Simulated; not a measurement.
# GdN, PBE0: a self-consistent calculation at fixed positions

Program: an electronic-structure code (development build), plane waves with its own PAW datasets. The cell is a known structure type with other elements put in, at an estimated volume. It was generated, and needn't be a real material.

## Input

Lengths are in Å, energies in eV and positions fractional. Keys for the starting density, mixing and convergence are left out.

```yaml
crystal:
  lattice:
    - [0.0, 2.542804, 2.542804]
    - [2.542804, 0.0, 2.542804]
    - [2.542804, 2.542804, 0.0]
  atoms:
    - { symbol: Gd, position: [0.0, 0.0, 0.0] }
    - { symbol: "N", position: [0.5, 0.5, 0.5] }
kpoints:
  mp_grid: { grid: [4, 4, 4], shift: [0, 0, 0] }
magnetization:
  spin_polarized: false
scf:
  occupations: { method: fermi_dirac, width: 0.0839 }
hamiltonian:
  pseudopotentials: { kind: paw }
  xc: pbe0
basis:
  ecutwfc: 420
```

## Result

The hybrid ran on the mesh above. Its free energy and density were then corrected to a 6×6×6 mesh, by adding the change that a PBE run showed between the two meshes.

- Free energy: -9709.5655 eV per cell, -4854.7827 eV per atom (its zero depends on the PAW datasets)
- Valence electrons: 23
- Spin: not polarised

Electrons near each atom are the smooth valence density's integral over a sphere (radii in Å: Gd 1.40, N 1.02). The spheres may overlap, only waves up to 11 Å⁻¹ are summed, and the values aren't ionic charges.

| Atom | Electrons |
|---|---|
| Gd 1 | 15.77 |
| N 2 | 4.76 |

Long-wave Fourier components of the smooth valence density, as its integral over the cell times exp(-iG·r), in electrons:

| h k l | d, Å | Re | Im |
|---|---|---|---|
| 0 0 1 | 2.936 | 6.83 | 0.00 |
| 0 1 0 | 2.936 | 6.80 | 0.00 |
| 1 0 0 | 2.936 | 6.83 | 0.00 |
| 1 1 1 | 2.936 | 6.83 | 0.00 |
| 0 1 1 | 2.543 | 12.0 | 0.00 |
| 1 0 1 | 2.543 | 12.0 | 0.00 |
| 1 1 0 | 2.543 | 12.0 | 0.00 |
| 0 1 -1 | 1.798 | 7.03 | 0.00 |
| 1 0 -1 | 1.798 | 6.99 | 0.00 |
| 1 1 2 | 1.798 | 6.99 | 0.00 |
| 1 -1 0 | 1.798 | 7.03 | 0.00 |
| 1 2 1 | 1.798 | 7.03 | 0.00 |
| 2 1 1 | 1.798 | 6.99 | 0.00 |
| 0 1 2 | 1.533 | 2.86 | 0.00 |

A later search on this cell and these settings reached a lower state, so the state above isn't the ground state.
